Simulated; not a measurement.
# As2Tl2Br2S4, PBE: a self-consistent calculation at fixed positions

Program: an electronic-structure code (development build), plane waves with its own PAW datasets. The cell is a known structure type with other elements put in, then strained and with its atoms displaced. It was generated, and needn't be a real material.

## Input

Lengths are in Å, energies in eV and positions fractional. Keys for the starting density, mixing and convergence are left out.

```yaml
crystal:
  lattice:
    - [0.045179, 3.954536, 0.031976]
    - [6.325931, -1.90292, 0.016096]
    - [0.135759, -0.076419, -9.638317]
  atoms:
    - { symbol: As, position: [0.318423, 0.570891, 0.315341] }
    - { symbol: As, position: [0.712023, 0.450904, 0.689343] }
    - { symbol: Tl, position: [0.97702, 0.017848, 0.963312] }
    - { symbol: Tl, position: [0.99312, 0.946893, 0.519331] }
    - { symbol: Br, position: [0.382951, 0.699625, 0.921681] }
    - { symbol: Br, position: [0.690529, 0.261252, 0.0764] }
    - { symbol: S, position: [0.309412, 0.69676, 0.584532] }
    - { symbol: S, position: [0.656737, 0.300988, 0.452495] }
    - { symbol: S, position: [0.897515, 0.793338, 0.25125] }
    - { symbol: S, position: [0.013605, 0.15515, 0.738226] }
kpoints:
  mp_grid: { grid: [5, 3, 2], shift: [0.0, 0.5, 0.0] }
magnetization:
  spin_polarized: false
scf:
  occupations: { method: fermi_dirac }
  lower_state_search: "off"
hamiltonian:
  pseudopotentials: { kind: paw }
  xc: pbe
basis:
  ecutwfc: 420
```

## Result

- Free energy: -41774.4810 eV per cell, -4177.4481 eV per atom (its zero depends on the PAW datasets)
- Energy extrapolated to zero smearing: -41774.4192 eV per cell
- Valence electrons: 94
- k-points at the start of the run: 16
- Spin: not polarised

Electrons near each atom are the smooth valence density's integral over a sphere (radii in Å: As 1.40, Tl 1.40, Br 1.40, S 1.32). The spheres may overlap, only waves up to 11 Å⁻¹ are summed, and the values aren't ionic charges.

| Atom | Electrons |
|---|---|
| As 1 | 13.61 |
| As 2 | 13.62 |
| Tl 3 | 11.41 |
| Tl 4 | 11.38 |
| Br 5 | 6.05 |
| Br 6 | 6.11 |
| S 7 | 5.28 |
| S 8 | 5.14 |
| S 9 | 5.19 |
| S 10 | 5.38 |

Long-wave Fourier components of the smooth valence density, as its integral over the cell times exp(-iG·r), in electrons:

| h k l | d, Å | Re | Im |
|---|---|---|---|
| 0 0 1 | 9.638 | -10.4 | 5.57 |
| 0 1 0 | 6.347 | -4.81 | 4.40 |
| 0 1 1 | 5.324 | 18.5 | -1.53 |
| 0 1 -1 | 5.278 | 1.68 | -7.89 |
| 0 0 2 | 4.819 | 3.59 | 0.70 |
| 0 1 2 | 3.855 | 17.8 | 0.21 |
| 0 1 -2 | 3.821 | 31.7 | -1.90 |
| 1 0 0 | 3.800 | 8.17 | 4.84 |
| 1 -1 0 | 3.750 | 10.2 | 1.80 |
| 1 0 -1 | 3.550 | 13.2 | -2.67 |
| 1 0 1 | 3.520 | -10.4 | 6.02 |
| 1 -1 -1 | 3.516 | -11.3 | 4.20 |
| 1 -1 1 | 3.474 | 11.0 | 7.57 |
| 0 0 3 | 3.213 | 17.6 | 7.07 |

This state isn't known to be the ground state.
